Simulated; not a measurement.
# Cu2Ga2S4, a composed functional: a self-consistent calculation at fixed positions

Program: an electronic-structure code (development build), plane waves with its own PAW datasets. The cell is strained, with displaced atoms. It was generated, and needn't be a real material.

## Input

Lengths are in Å, energies in eV and positions fractional. Keys for the starting density, mixing and convergence are left out.

```yaml
crystal:
  lattice:
    - [0.043631, 5.386199, -0.04081]
    - [5.402211, 0.043631, -0.027974]
    - [2.750318, 2.754883, -5.291119]
  atoms:
    - { symbol: Cu, position: [0.997917, 0.032525, 0.978679] }
    - { symbol: Cu, position: [0.723503, 0.220205, 0.514488] }
    - { symbol: Ga, position: [0.499963, 0.509431, 0.989247] }
    - { symbol: Ga, position: [0.231552, 0.724717, 0.512828] }
    - { symbol: S, position: [0.36951, 0.398652, 0.733977] }
    - { symbol: S, position: [0.614019, 0.104885, 0.27736] }
    - { symbol: S, position: [0.874402, 0.861108, 0.732649] }
    - { symbol: S, position: [0.081765, 0.640415, 0.257787] }
kpoints:
  mp_grid: { grid: [4, 4, 4], shift: [0.0, 0.5, 0.5] }
magnetization:
  spin_polarized: false
scf:
  occupations: { method: methfessel_paxton, width: 0.0352 }
  lower_state_search: "off"
hamiltonian:
  pseudopotentials: { kind: paw }
  xc: { exchange: slater, correlation: vwn5 }
basis:
  ecutwfc: 420
```

## Result

- Free energy: -24009.4536 eV per cell, -3001.1817 eV per atom (its zero depends on the PAW datasets)
- Energy extrapolated to zero smearing: -24009.4536 eV per cell
- Valence electrons: 88
- k-points at the start of the run: 32
- Spin: not polarised

Electrons near each atom are the smooth valence density's integral over a sphere (radii in Å: Cu 1.40, Ga 1.40, S 1.32). The spheres may overlap, only waves up to 11 Å⁻¹ are summed, and the values aren't ionic charges.

| Atom | Electrons |
|---|---|
| Cu 1 | 18.67 |
| Cu 2 | 18.85 |
| Ga 3 | 12.11 |
| Ga 4 | 12.55 |
| S 5 | 5.55 |
| S 6 | 5.41 |
| S 7 | 5.51 |
| S 8 | 5.33 |

Long-wave Fourier components of the smooth valence density, as the integral over the cell of the density times exp(-iG·r), in electrons:

| h k l | d, Å | Re | Im |
|---|---|---|---|
| 0 0 1 | 5.256 | -2.05 | 5.49 |
| 0 1 1 | 4.824 | 4.79 | 3.54 |
| 1 0 1 | 4.822 | 7.89 | -5.09 |
| 0 1 0 | 4.785 | 7.10 | -7.20 |
| 1 0 0 | 4.764 | 5.10 | 6.67 |
| 1 1 1 | 3.845 | 0.76 | -7.09 |
| 1 -1 0 | 3.783 | -0.22 | 4.07 |
| 1 1 2 | 3.130 | 48.7 | -5.63 |
| 1 1 0 | 3.077 | 45.3 | 15.0 |
| 1 -1 1 | 3.076 | 45.5 | 14.1 |
| 1 -1 -1 | 3.066 | 48.7 | -7.99 |
| 1 0 2 | 2.958 | 4.04 | 7.66 |
| 0 1 2 | 2.954 | 6.24 | -5.65 |
| 0 1 -1 | 2.926 | 2.78 | 2.46 |

This state isn't known to be the ground state.
